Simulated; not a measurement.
# Sr2F12Pb2, a composed functional: a self-consistent calculation at fixed positions

Program: an electronic-structure code (development build), plane waves with its own PAW datasets. The cell is a slab in vacuum. It was generated, and needn't be a real material.

## Input

Lengths are in Å, energies in eV and positions fractional. Keys for the starting density, mixing and convergence are left out.

```yaml
crystal:
  lattice:
    - [10.459203, 0.0, 0.0]
    - [0.108097, 5.367279, 0.0]
    - [0.0, 0.0, 21.16957186]
  atoms:
    - { symbol: Sr, position: [0.091868, 0.017819, 0.46289893] }
    - { symbol: Sr, position: [0.69776, 0.01881, 0.56306387] }
    - { symbol: F, position: [0.333641, 0.207313, 0.45338592] }
    - { symbol: F, position: [0.952399, 0.799911, 0.56213885] }
    - { symbol: F, position: [0.465375, 0.814881, 0.59848031] }
    - { symbol: F, position: [0.866679, 0.190004, 0.487871] }
    - { symbol: F, position: [0.866526, 0.80186, 0.46787559] }
    - { symbol: F, position: [0.478538, 0.156648, 0.5817873] }
    - { symbol: F, position: [0.950295, 0.223539, 0.56408225] }
    - { symbol: F, position: [0.322818, 0.831753, 0.45402623] }
    - { symbol: F, position: [0.583447, 0.980874, 0.46519794] }
    - { symbol: F, position: [0.072373, 0.493923, 0.46653042] }
    - { symbol: F, position: [0.210857, 0.512108, 0.57256938] }
    - { symbol: F, position: [0.580647, 0.510538, 0.46406082] }
    - { symbol: Pb, position: [0.398829, 0.557272, 0.51986458] }
    - { symbol: Pb, position: [0.78972, 0.480517, 0.40151969] }
kpoints:
  mp_grid: { grid: [2, 4, 1], shift: [0.0, 0.5, 0.0] }
magnetization:
  spin_polarized: false
scf:
  occupations: { method: cold, width: 0.0122 }
  lower_state_search: "off"
hamiltonian:
  pseudopotentials: { kind: paw }
  xc:
    exchange: { pbe: { weight: 1.0, kappa: 1.131, mu: 0.1994 } }
    correlation: { pbe: { weight: 1.0, beta: 0.0728 } }
efield:
  axis: 3
  dipole_correction: true
  amplitude: 0.286
basis:
  ecutwfc: 420
```

## Result

- Free energy: -40500.2578 eV per cell, -2531.2661 eV per atom (its zero depends on the PAW datasets)
- Energy extrapolated to zero smearing: -40500.2567 eV per cell
- Valence electrons: 132
- k-points at the start of the run: 4
- Spin: not polarised

Electrons near each atom are the smooth valence density's integral over a sphere (radii in Å: Sr 1.40, F 0.96, Pb 1.40). The spheres may overlap, only waves up to 11 Å⁻¹ are summed, and the values aren't ionic charges.

| Atom | Electrons |
|---|---|
| Sr 1 | 7.91 |
| Sr 2 | 7.95 |
| F 3 | 6.56 |
| F 4 | 6.48 |
| F 5 | 6.56 |
| F 6 | 6.60 |
| F 7 | 6.60 |
| F 8 | 6.57 |
| F 9 | 6.46 |
| F 10 | 6.63 |
| F 11 | 6.60 |
| F 12 | 6.61 |
| F 13 | 6.53 |
| F 14 | 6.62 |
| Pb 15 | 11.71 |
| Pb 16 | 11.68 |

Long-wave Fourier components of the smooth valence density, as the integral over the cell of the density times exp(-iG·r), in electrons:

| h k l | d, Å | Re | Im |
|---|---|---|---|
| 0 0 1 | 21.170 | -122 | 0.81 |
| 0 0 2 | 10.585 | 94.9 | -0.81 |
| 1 0 0 | 10.457 | -4.49 | 4.91 |
| 1 0 1 | 9.376 | 8.98 | -8.40 |
| 1 0 -1 | 9.376 | -1.72 | 1.85 |
| 1 0 2 | 7.439 | -9.14 | 7.05 |
| 1 0 -2 | 7.439 | 6.33 | -8.47 |
| 0 0 3 | 7.056 | -59.0 | -0.94 |
| 1 0 3 | 5.849 | 4.65 | -1.89 |
| 1 0 -3 | 5.849 | -7.04 | 11.5 |
| 0 1 0 | 5.367 | -1.01 | 2.13 |
| 0 0 4 | 5.292 | 23.8 | 5.25 |
| 2 0 0 | 5.229 | 10.5 | 20.8 |
| 0 1 1 | 5.203 | -0.95 | 5.12 |

This state isn't known to be the ground state.
